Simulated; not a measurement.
# Li3AuO, PBEsol with spin-orbit coupling: a self-consistent calculation at fixed positions

Program: an electronic-structure code (development build), plane waves with its own PAW datasets. The cell is a known structure type with other elements put in, at an estimated volume. It was generated, and needn't be a real material.

## Input

Lengths are in Å, energies in eV and positions fractional. Keys for the starting density, mixing and convergence are left out.

```yaml
crystal:
  lattice:
    - [3.839689, 0.0, 0.0]
    - [0.0, 3.839689, 0.0]
    - [0.0, 0.0, 3.839689]
  atoms:
    - { symbol: Li, position: [0.5, 0.0, 0.0] }
    - { symbol: Li, position: [0.0, 0.5, 0.0] }
    - { symbol: Li, position: [0.0, 0.0, 0.5] }
    - { symbol: Au, position: [0.5, 0.5, 0.5] }
    - { symbol: O, position: [0.0, 0.0, 0.0] }
kpoints:
  mp_grid: { grid: [5, 5, 5], shift: [0.5, 0.5, 0.5] }
magnetization:
  noncollinear: true
  spin_orbit: true
scf:
  occupations: { method: fermi_dirac }
hamiltonian:
  pseudopotentials: { kind: paw_fr }
  xc: pbesol
basis:
  ecutwfc: 420
```

## Result

- Free energy: -14216.8360 eV per cell, -2843.3672 eV per atom (its zero depends on the PAW datasets)
- Energy extrapolated to zero smearing: -14216.8343 eV per cell
- Valence electrons: 34
- k-points at the start of the run: 10
- Spin: spinor wavefunctions, with every site's spin moment under 0.01 μB

Electrons near each atom are the smooth valence density's integral over a sphere (radii in Å: Li 1.40, Au 1.40, O 0.95). The spheres may overlap, only waves up to 11 Å⁻¹ are summed, and the values aren't ionic charges.

| Atom | Electrons |
|---|---|
| Li 1 | 3.56 |
| Li 2 | 3.56 |
| Li 3 | 3.56 |
| Au 4 | 17.89 |
| O 5 | 5.64 |

Long-wave Fourier components of the smooth valence density, as its integral over the cell times exp(-iG·r), in electrons:

| h k l | d, Å | Re | Im |
|---|---|---|---|
| 0 0 1 | 3.840 | -6.70 | 0.00 |
| 0 1 0 | 3.840 | -6.70 | 0.00 |
| 1 0 0 | 3.840 | -6.70 | 0.00 |
| 0 1 1 | 2.715 | 13.1 | 0.00 |
| 0 1 -1 | 2.715 | 13.1 | 0.00 |
| 1 0 1 | 2.715 | 13.1 | 0.00 |
| 1 0 -1 | 2.715 | 13.1 | 0.00 |
| 1 1 0 | 2.715 | 13.1 | 0.00 |
| 1 -1 0 | 2.715 | 13.1 | 0.00 |
| 1 1 1 | 2.217 | -9.63 | 0.00 |
| 1 1 -1 | 2.217 | -9.63 | 0.00 |
| 1 -1 1 | 2.217 | -9.63 | 0.00 |
| 1 -1 -1 | 2.217 | -9.63 | 0.00 |
| 0 0 2 | 1.920 | 13.7 | 0.00 |

This state isn't known to be the ground state.
